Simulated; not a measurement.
# NOH3, a composed functional: a self-consistent calculation at fixed positions

Program: an electronic-structure code (development build), plane waves with its own PAW datasets. The system is an isolated atom, molecule or cluster in a periodic box.

## Input

Lengths are in Å, energies in eV and positions fractional. Keys for the starting density, mixing and convergence are left out.

```yaml
crystal:
  lattice:
    - [12.975711, 0.0, 0.0]
    - [0.0, 13.24442, 0.0]
    - [0.0, 0.0, 13.600635]
  atoms:
    - { symbol: "N", position: [0.468807399, 0.511907383, 0.474668397] }
    - { symbol: O, position: [0.483431942, 0.488713024, 0.557287769] }
    - { symbol: H, position: [0.535663052, 0.551510932, 0.438403042] }
    - { symbol: H, position: [0.457776661, 0.458101377, 0.436742651] }
    - { symbol: H, position: [0.542223339, 0.448489068, 0.563257349] }
kpoints:
  mp_grid: { grid: [1, 1, 1], shift: [0, 0, 0] }
magnetization:
  spin_polarized: false
scf:
  occupations: { method: fermi_dirac }
hamiltonian:
  pseudopotentials: { kind: paw }
  xc:
    exchange: pbe
    correlation: pbe
    exx: { coeff: 0.226, omega: 0.311 }
basis:
  ecutwfc: 420
```

## Result

- Free energy: -995.0944 eV per cell, -199.0189 eV per atom (its zero depends on the PAW datasets)
- Valence electrons: 14
- k-points at the start of the run: 1
- Spin: not polarised

Electrons near each atom are the smooth valence density's integral over a sphere (radii in Å: N 1.02, O 0.95, H 0.66). The spheres may overlap, only waves up to 11 Å⁻¹ are summed, and the values aren't ionic charges.

| Atom | Electrons |
|---|---|
| N 1 | 6.29 |
| O 2 | 6.45 |
| H 3 | 0.82 |
| H 4 | 1.27 |
| H 5 | 1.17 |

Long-wave Fourier components of the smooth valence density, as its integral over the cell times exp(-iG·r), in electrons:

| h k l | d, Å | Re | Im |
|---|---|---|---|
| 0 0 1 | 13.601 | -13.1 | 1.01 |
| 0 1 0 | 13.244 | -13.6 | -0.17 |
| 1 0 0 | 12.976 | -13.5 | -1.55 |
| 0 1 1 | 9.489 | 13.0 | -0.87 |
| 0 1 -1 | 9.489 | 12.3 | 1.13 |
| 1 0 1 | 9.388 | 12.5 | 0.46 |
| 1 0 -1 | 9.388 | 12.6 | 2.48 |
| 1 1 0 | 9.269 | 13.1 | 1.68 |
| 1 -1 0 | 9.269 | 13.1 | 1.34 |
| 1 1 1 | 7.659 | -12.5 | -0.55 |
| 1 1 -1 | 7.659 | -11.9 | -2.60 |
| 1 -1 1 | 7.659 | -11.8 | -0.31 |
| 1 -1 -1 | 7.659 | -12.5 | -2.28 |
| 0 0 2 | 6.800 | 10.5 | -1.71 |

This state isn't known to be the ground state.
